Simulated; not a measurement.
# ThAu2In, r2SCAN: a self-consistent calculation at fixed positions

Program: an electronic-structure code (development build), plane waves with its own PAW datasets. The cell is strained, with displaced atoms. It was generated, and needn't be a real material.

## Input

Lengths are in Å, energies in eV and positions fractional. Keys for the starting density, mixing and convergence are left out.

```yaml
crystal:
  lattice:
    - [-0.04017, 3.678226, 3.586317]
    - [3.642759, -0.005987, 3.552133]
    - [3.63323, 3.634514, 0.003542]
  atoms:
    - { symbol: Th, position: [0.496687, 0.501658, 0.516152] }
    - { symbol: Au, position: [0.249878, 0.290332, 0.209598] }
    - { symbol: Au, position: [0.765589, 0.724039, 0.801722] }
    - { symbol: In, position: [0.000773, 0.046075, 0.948282] }
kpoints:
  mp_grid: { grid: [4, 4, 4], shift: [0.5, 0.5, 0.0] }
magnetization:
  spin_polarized: false
scf:
  occupations: { method: gaussian, width: 0.2181 }
  lower_state_search: "off"
hamiltonian:
  pseudopotentials: { kind: paw }
  xc: r2scan
basis:
  ecutwfc: 500
```

## Result

- Free energy: -45185.8323 eV per cell, -11296.4581 eV per atom (its zero depends on the PAW datasets)
- Energy extrapolated to zero smearing: -45185.8098 eV per cell
- Valence electrons: 63
- k-points at the start of the run: 32
- Spin: not polarised

Electrons near each atom are the smooth valence density's integral over a sphere (radii in Å: Th 1.40, Au 1.40, In 1.40). The spheres may overlap, only waves up to 11 Å⁻¹ are summed, and the values aren't ionic charges.

| Atom | Electrons |
|---|---|
| Th 1 | 8.46 |
| Au 2 | 17.92 |
| Au 3 | 17.93 |
| In 4 | 11.43 |

Long-wave Fourier components of the smooth valence density, as its integral over the cell times exp(-iG·r), in electrons:

| h k l | d, Å | Re | Im |
|---|---|---|---|
| 1 0 0 | 4.234 | 4.66 | -0.27 |
| 0 1 0 | 4.181 | -3.22 | -2.40 |
| 1 1 1 | 4.173 | -0.52 | 1.36 |
| 0 0 1 | 4.167 | 11.2 | 3.41 |
| 1 0 1 | 3.659 | -12.0 | 4.48 |
| 0 1 1 | 3.658 | -13.0 | 1.90 |
| 1 1 0 | 3.567 | -13.1 | 0.05 |
| 1 -1 0 | 2.604 | 28.7 | 1.85 |
| 1 1 2 | 2.570 | 26.6 | -1.23 |
| 2 1 1 | 2.567 | 28.4 | -3.51 |
| 1 0 -1 | 2.565 | 28.0 | -2.05 |
| 1 2 1 | 2.543 | 28.2 | -5.33 |
| 0 1 -1 | 2.541 | 25.1 | -3.63 |
| 2 0 1 | 2.217 | -2.73 | 2.62 |

This state isn't known to be the ground state.
